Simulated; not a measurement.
# Ir2Ga4, LDA: a self-consistent calculation at fixed positions

Program: an electronic-structure code (development build), plane waves with its own PAW datasets. The cell is a known structure type with other elements put in, then strained and with its atoms displaced. It was generated, and needn't be a real material.

## Input

Lengths are in Å, energies in eV and positions fractional. Keys for the starting density, mixing and convergence are left out.

```yaml
crystal:
  lattice:
    - [4.205534, -0.003704, -0.03179]
    - [-2.105975, 3.749396, 0.08465]
    - [-0.051107, 0.127633, 6.891059]
  atoms:
    - { symbol: Ir, position: [0.981446, 0.041692, 0.240842] }
    - { symbol: Ir, position: [0.044391, 0.048595, 0.75836] }
    - { symbol: Ga, position: [0.40318, 0.708305, 0.419157] }
    - { symbol: Ga, position: [0.711229, 0.386102, 0.948315] }
    - { symbol: Ga, position: [0.348974, 0.642725, 0.033679] }
    - { symbol: Ga, position: [0.679776, 0.285852, 0.548105] }
kpoints:
  mp_grid: { grid: [5, 5, 3], shift: [0.5, 0.0, 0.0] }
magnetization:
  spin_polarized: false
scf:
  occupations: { method: fermi_dirac }
  lower_state_search: "off"
hamiltonian:
  pseudopotentials: { kind: paw }
  xc: lda
basis:
  ecutwfc: 420
```

## Result

- Free energy: -38151.7582 eV per cell, -6358.6264 eV per atom (its zero depends on the PAW datasets)
- Energy extrapolated to zero smearing: -38151.6768 eV per cell
- Valence electrons: 86
- k-points at the start of the run: 38
- Spin: not polarised

Electrons near each atom are the smooth valence density's integral over a sphere (radii in Å: Ir 1.40, Ga 1.40). The spheres may overlap, only waves up to 11 Å⁻¹ are summed, and the values aren't ionic charges.

| Atom | Electrons |
|---|---|
| Ir 1 | 15.76 |
| Ir 2 | 15.70 |
| Ga 3 | 12.15 |
| Ga 4 | 12.11 |
| Ga 5 | 12.17 |
| Ga 6 | 12.05 |

Long-wave Fourier components of the smooth valence density, as its integral over the cell times exp(-iG·r), in electrons:

| h k l | d, Å | Re | Im |
|---|---|---|---|
| 0 0 1 | 6.887 | 2.83 | -0.94 |
| 0 1 0 | 3.746 | 4.16 | -5.54 |
| 1 -1 0 | 3.669 | 4.20 | 8.66 |
| 1 0 0 | 3.665 | 2.32 | 3.06 |
| 0 0 2 | 3.443 | 7.23 | 4.52 |
| 0 1 1 | 3.342 | 3.93 | 1.23 |
| 1 -1 -1 | 3.281 | -9.93 | -0.33 |
| 1 0 1 | 3.242 | -1.19 | 0.32 |
| 0 1 -1 | 3.241 | -18.4 | 2.45 |
| 1 0 -1 | 3.229 | 9.67 | -4.98 |
| 1 -1 1 | 3.197 | 18.6 | -1.73 |
| 0 1 2 | 2.583 | -33.8 | 1.33 |
| 1 -1 -2 | 2.551 | -26.2 | -2.01 |
| 1 0 2 | 2.516 | -27.1 | 2.07 |

This state isn't known to be the ground state.
